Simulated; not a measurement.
# Ce2AuO2, r2SCAN: a self-consistent calculation at fixed positions

Program: an electronic-structure code (development build), plane waves with its own PAW datasets. The cell is a known structure type with other elements put in, at an estimated volume. It was generated, and needn't be a real material.

## Input

Lengths are in Å, energies in eV and positions fractional. Keys for the starting density, mixing and convergence are left out.

```yaml
crystal:
  lattice:
    - [0.0, 3.830377, 0.0]
    - [3.830377, 0.0, 0.0]
    - [1.915189, 1.915189, -6.521326]
  atoms:
    - { symbol: Ce, position: [0.344, 0.344, 0.312] }
    - { symbol: Ce, position: [0.656, 0.656, 0.688] }
    - { symbol: Au, position: [0.0, 0.0, 0.0] }
    - { symbol: O, position: [0.25, 0.75, 0.5] }
    - { symbol: O, position: [0.75, 0.25, 0.5] }
kpoints:
  mp_grid: { grid: [5, 5, 3], shift: [0.5, 0.5, 0.0] }
magnetization:
  spin_polarized: false
scf:
  occupations: { method: fermi_dirac }
  lower_state_search: standard
hamiltonian:
  pseudopotentials: { kind: paw }
  xc: r2scan
basis:
  ecutwfc: 500
```

## Result

- Free energy: -27487.9268 eV per cell, -5497.5854 eV per atom (its zero depends on the PAW datasets)
- Energy extrapolated to zero smearing: -27487.7486 eV per cell
- Valence electrons: 55
- k-points at the start of the run: 24
- Spin: not polarised

Electrons near each atom are the smooth valence density's integral over a sphere (radii in Å: Ce 1.40, Au 1.40, O 0.95). The spheres may overlap, only waves up to 11 Å⁻¹ are summed, and the values aren't ionic charges.

| Atom | Electrons |
|---|---|
| Ce 1 | 9.43 |
| Ce 2 | 9.43 |
| Au 3 | 17.82 |
| O 4 | 5.81 |
| O 5 | 5.81 |

Long-wave Fourier components of the smooth valence density, as its integral over the cell times exp(-iG·r), in electrons:

| h k l | d, Å | Re | Im |
|---|---|---|---|
| 0 0 1 | 6.521 | -1.46 | 0.00 |
| 0 1 0 | 3.675 | 6.96 | 0.00 |
| 0 1 1 | 3.675 | 6.96 | 0.00 |
| 1 0 0 | 3.675 | 6.96 | 0.00 |
| 1 0 1 | 3.675 | 6.96 | 0.00 |
| 0 0 2 | 3.261 | 14.8 | 0.00 |
| 0 1 2 | 2.874 | 19.6 | 0.00 |
| 0 1 -1 | 2.874 | 19.6 | 0.00 |
| 1 0 2 | 2.874 | 19.6 | 0.00 |
| 1 0 -1 | 2.874 | 19.6 | 0.00 |
| 1 -1 0 | 2.708 | 9.67 | 0.00 |
| 1 1 1 | 2.708 | 9.67 | 0.00 |
| 1 -1 1 | 2.501 | 15.1 | 0.00 |
| 1 -1 -1 | 2.501 | 15.1 | 0.00 |

This state isn't known to be the ground state.
